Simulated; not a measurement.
# Co2Se2, a composed functional: a self-consistent calculation at fixed positions

Program: an electronic-structure code (development build), plane waves with its own PAW datasets. The cell is a known structure type with other elements put in, at an estimated volume. It was generated, and needn't be a real material.

## Input

Lengths are in Å, energies in eV and positions fractional. Keys for the starting density, mixing and convergence are left out.

```yaml
crystal:
  lattice:
    - [1.870311, 3.239469, 0.0]
    - [-1.870311, 3.239469, 0.0]
    - [0.0, 0.0, 5.019747]
  atoms:
    - { symbol: Co, position: [0.0, 0.0, 0.0] }
    - { symbol: Co, position: [0.0, 0.0, 0.5] }
    - { symbol: Se, position: [0.33333, 0.33334, 0.25] }
    - { symbol: Se, position: [0.66666, 0.66667, 0.75] }
kpoints:
  mp_grid: { grid: [3, 3, 2], shift: [0, 0, 0] }
magnetization:
  spin_polarized: false
scf:
  occupations: { method: gaussian, width: 0.0129 }
hamiltonian:
  pseudopotentials: { kind: paw }
  xc: { exchange: pbe, correlation: pbe, exx: { coeff: 0.172 } }
basis:
  ecutwfc: 420
```

## Result

The hybrid ran on the mesh above. Its free energy and density were then corrected to a 6×6×4 mesh, by adding the change that a PBE run showed between the two meshes.

- Free energy: -21189.3744 eV per cell, -5297.3436 eV per atom (its zero depends on the PAW datasets)
- Valence electrons: 66
- k-points at the start of the run: 6
- Spin: not polarised

Electrons near each atom are the smooth valence density's integral over a sphere (radii in Å: Co 1.39, Se 1.40). The spheres may overlap, only waves up to 11 Å⁻¹ are summed, and the values aren't ionic charges.

| Atom | Electrons |
|---|---|
| Co 1 | 16.86 |
| Co 2 | 16.86 |
| Se 3 | 15.17 |
| Se 4 | 15.17 |

Long-wave Fourier components of the smooth valence density, as its integral over the cell times exp(-iG·r), in electrons:

| h k l | d, Å | Re | Im |
|---|---|---|---|
| 0 1 0 | 3.240 | 14.9 | 0.00 |
| 1 0 0 | 3.240 | 14.9 | 0.00 |
| 1 1 0 | 3.240 | 14.9 | 0.00 |
| 0 1 1 | 2.722 | -17.6 | 0.00 |
| 0 1 -1 | 2.722 | 17.6 | 0.00 |
| 1 0 1 | 2.722 | -17.6 | 0.00 |
| 1 0 -1 | 2.722 | 17.6 | 0.00 |
| 1 1 1 | 2.722 | 17.6 | 0.00 |
| 1 1 -1 | 2.722 | -17.6 | 0.00 |
| 0 0 2 | 2.510 | 3.78 | 0.00 |
| 0 1 2 | 1.984 | 26.7 | 0.00 |
| 0 1 -2 | 1.984 | 26.7 | 0.00 |
| 1 0 2 | 1.984 | 26.7 | 0.00 |
| 1 0 -2 | 1.984 | 26.7 | 0.00 |

This state isn't known to be the ground state.
